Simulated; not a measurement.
# Pd2Ru2, PBE: a self-consistent calculation at fixed positions

Program: an electronic-structure code (development build), plane waves with its own PAW datasets. The cell is a known structure type with other elements put in, at an estimated volume. It was generated, and needn't be a real material.

## Input

Lengths are in Å, energies in eV and positions fractional. Keys for the starting density, mixing and convergence are left out.

```yaml
crystal:
  lattice:
    - [1.730343, 2.997038, 0.0]
    - [-1.730343, 2.997038, 0.0]
    - [0.0, 0.0, 4.727406]
  atoms:
    - { symbol: Pd, position: [0.0, 0.0, 0.0] }
    - { symbol: Pd, position: [0.0, 0.0, 0.5] }
    - { symbol: Ru, position: [0.3333, 0.3334, 0.25] }
    - { symbol: Ru, position: [0.6666, 0.6667, 0.75] }
kpoints:
  mp_grid: { grid: [6, 6, 4], shift: [0.0, 0.0, 0.5] }
magnetization:
  spin_polarized: false
scf:
  occupations: { method: fermi_dirac }
  lower_state_search: "off"
hamiltonian:
  pseudopotentials: { kind: paw }
  xc: pbe
basis:
  ecutwfc: 420
```

## Result

- Free energy: -25692.7523 eV per cell, -6423.1881 eV per atom (its zero depends on the PAW datasets)
- Energy extrapolated to zero smearing: -25692.6577 eV per cell
- Valence electrons: 68
- k-points at the start of the run: 26
- Spin: not polarised

Electrons near each atom are the smooth valence density's integral over a sphere (radii in Å: Pd 1.40, Ru 1.40). The spheres may overlap, only waves up to 11 Å⁻¹ are summed, and the values aren't ionic charges.

| Atom | Electrons |
|---|---|
| Pd 1 | 18.78 |
| Pd 2 | 18.78 |
| Ru 3 | 16.12 |
| Ru 4 | 16.12 |

Long-wave Fourier components of the smooth valence density, as its integral over the cell times exp(-iG·r), in electrons:

| h k l | d, Å | Re | Im |
|---|---|---|---|
| 0 1 0 | 2.997 | 13.4 | 0.00 |
| 1 0 0 | 2.997 | 13.4 | 0.00 |
| 1 1 0 | 2.997 | 13.4 | 0.00 |
| 0 1 1 | 2.531 | -14.1 | 0.00 |
| 0 1 -1 | 2.531 | 14.1 | 0.00 |
| 1 0 1 | 2.531 | -14.1 | 0.00 |
| 1 0 -1 | 2.531 | 14.1 | 0.00 |
| 1 1 1 | 2.531 | 14.1 | 0.00 |
| 1 1 -1 | 2.531 | -14.1 | 0.00 |
| 0 0 2 | 2.364 | 3.60 | 0.00 |
| 0 1 2 | 1.856 | 18.1 | 0.00 |
| 0 1 -2 | 1.856 | 18.1 | 0.00 |
| 1 0 2 | 1.856 | 18.1 | 0.00 |
| 1 0 -2 | 1.856 | 18.1 | 0.00 |

This state isn't known to be the ground state.
